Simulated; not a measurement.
# Bi4S4Br4, PBE: a self-consistent calculation at fixed positions

Program: an electronic-structure code (development build), plane waves with its own PAW datasets. The cell is strained, with displaced atoms. It was generated, and needn't be a real material.

## Input

Lengths are in Å, energies in eV and positions fractional. Keys for the starting density, mixing and convergence are left out.

```yaml
crystal:
  lattice:
    - [8.237879, 0.045985, -0.032975]
    - [0.055617, 9.459847, -0.041318]
    - [-0.016487, -0.017081, 3.915669]
  atoms:
    - { symbol: Bi, position: [0.113444, 0.136582, 0.247675] }
    - { symbol: Bi, position: [0.862438, 0.85186, 0.76022] }
    - { symbol: Bi, position: [0.638833, 0.371708, 0.255403] }
    - { symbol: Bi, position: [0.367643, 0.632964, 0.749988] }
    - { symbol: S, position: [0.80242, 0.043462, 0.236919] }
    - { symbol: S, position: [0.20492, 0.95668, 0.724898] }
    - { symbol: S, position: [0.291706, 0.452772, 0.230865] }
    - { symbol: S, position: [0.695095, 0.547119, 0.747988] }
    - { symbol: Br, position: [0.489231, 0.816178, 0.256643] }
    - { symbol: Br, position: [0.530852, 0.18101, 0.761023] }
    - { symbol: Br, position: [0.981203, 0.678533, 0.240521] }
    - { symbol: Br, position: [0.026965, 0.314329, 0.766621] }
kpoints:
  mp_grid: { grid: [3, 2, 5], shift: [0.0, 0.5, 0.5] }
magnetization:
  spin_polarized: false
scf:
  occupations: { method: fermi_dirac }
  lower_state_search: "off"
hamiltonian:
  pseudopotentials: { kind: paw }
  xc: pbe
basis:
  ecutwfc: 420
```

## Result

- Free energy: -64330.3543 eV per cell, -5360.8629 eV per atom (its zero depends on the PAW datasets)
- Energy extrapolated to zero smearing: -64330.3537 eV per cell
- Valence electrons: 112
- k-points at the start of the run: 15
- Spin: not polarised

Electrons near each atom are the smooth valence density's integral over a sphere (radii in Å: Bi 1.40, S 1.32, Br 1.40). The spheres may overlap, only waves up to 11 Å⁻¹ are summed, and the values aren't ionic charges.

| Atom | Electrons |
|---|---|
| Bi 1 | 12.76 |
| Bi 2 | 12.68 |
| Bi 3 | 12.70 |
| Bi 4 | 12.68 |
| S 5 | 5.28 |
| S 6 | 5.24 |
| S 7 | 5.26 |
| S 8 | 5.33 |
| Br 9 | 6.12 |
| Br 10 | 6.11 |
| Br 11 | 6.16 |
| Br 12 | 6.20 |

Long-wave Fourier components of the smooth valence density, as its integral over the cell times exp(-iG·r), in electrons:

| h k l | d, Å | Re | Im |
|---|---|---|---|
| 0 1 0 | 9.459 | -1.43 | 0.80 |
| 1 0 0 | 8.237 | 1.18 | 2.01 |
| 1 1 0 | 6.247 | 18.2 | -1.12 |
| 1 -1 0 | 6.177 | 19.0 | 1.76 |
| 0 2 0 | 4.730 | -4.65 | -0.71 |
| 1 2 0 | 4.122 | -21.3 | -2.29 |
| 2 0 0 | 4.119 | 1.20 | -1.64 |
| 1 -2 0 | 4.082 | 17.4 | 0.01 |
| 0 0 1 | 3.916 | 1.35 | -0.03 |
| 2 1 0 | 3.792 | -28.7 | -1.40 |
| 2 -1 0 | 3.760 | 31.9 | 1.36 |
| 0 1 -1 | 3.629 | 17.8 | -0.14 |
| 0 1 1 | 3.607 | -18.0 | -0.49 |
| 1 0 -1 | 3.547 | 0.15 | 2.16 |

This state isn't known to be the ground state.
